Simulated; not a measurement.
# In4O6, a composed functional: a self-consistent calculation at fixed positions

Program: an electronic-structure code (development build), plane waves with its own PAW datasets. The cell is disordered. It was generated, and needn't be a real material.

## Input

Lengths are in Å, energies in eV and positions fractional. Keys for the starting density, mixing and convergence are left out.

```yaml
crystal:
  lattice:
    - [5.145709, 0.842944, -0.296521]
    - [-0.688192, 4.219454, 0.303983]
    - [0.564872, -0.097072, 5.792951]
  atoms:
    - { symbol: In, position: [0.802947, 0.763546, 0.651683] }
    - { symbol: In, position: [0.172501, 0.266901, 0.652913] }
    - { symbol: In, position: [0.342113, 0.752584, 0.943554] }
    - { symbol: In, position: [0.833665, 0.623136, 0.136836] }
    - { symbol: O, position: [0.68279, 0.257643, 0.787445] }
    - { symbol: O, position: [0.243268, 0.777055, 0.488349] }
    - { symbol: O, position: [0.837537, 0.190052, 0.391895] }
    - { symbol: O, position: [0.117996, 0.025675, 0.234733] }
    - { symbol: O, position: [0.634403, 0.116672, 0.090292] }
    - { symbol: O, position: [0.509195, 0.503912, 0.423765] }
kpoints:
  mp_grid: { grid: [4, 4, 3], shift: [0.5, 0.5, 0.5] }
magnetization:
  spin_polarized: false
scf:
  occupations: { method: gaussian, width: 0.0986 }
  lower_state_search: "off"
hamiltonian:
  pseudopotentials: { kind: paw }
  xc: { exchange: { slater: 0.17, rpbe: 0.83 }, correlation: lyp }
total_charge: 1
basis:
  ecutwfc: 420
```

## Result

- Free energy: -25662.7931 eV per cell, -2566.2793 eV per atom (its zero depends on the PAW datasets)
- Energy extrapolated to zero smearing: -25662.7811 eV per cell
- Valence electrons: 87
- k-points at the start of the run: 24
- Spin: not polarised

Electrons near each atom are the smooth valence density's integral over a sphere (radii in Å: In 1.40, O 0.95). The spheres may overlap, only waves up to 11 Å⁻¹ are summed, and the values aren't ionic charges.

| Atom | Electrons |
|---|---|
| In 1 | 11.43 |
| In 2 | 11.36 |
| In 3 | 11.39 |
| In 4 | 11.33 |
| O 5 | 5.42 |
| O 6 | 5.41 |
| O 7 | 5.42 |
| O 8 | 5.37 |
| O 9 | 5.38 |
| O 10 | 5.40 |

Long-wave Fourier components of the smooth valence density, as its integral over the cell times exp(-iG·r), in electrons:

| h k l | d, Å | Re | Im |
|---|---|---|---|
| 0 0 1 | 5.813 | -3.41 | 3.78 |
| 1 0 0 | 5.219 | 3.57 | 5.76 |
| 0 1 0 | 4.283 | -0.59 | 7.14 |
| 1 0 1 | 3.956 | -1.67 | 0.50 |
| 1 0 -1 | 3.815 | -11.1 | 5.21 |
| 0 1 1 | 3.514 | 2.97 | 5.25 |
| 0 1 -1 | 3.386 | 0.51 | 7.74 |
| 1 -1 0 | 3.318 | 2.27 | -2.64 |
| 1 1 0 | 3.303 | 4.89 | -5.41 |
| 1 1 1 | 2.940 | -4.78 | -7.44 |
| 0 0 2 | 2.906 | 0.80 | -10.7 |
| 1 -1 -1 | 2.890 | -6.96 | -6.31 |
| 1 -1 1 | 2.874 | -20.4 | -2.00 |
| 1 1 -1 | 2.809 | 2.00 | 6.86 |

This state isn't known to be the ground state.
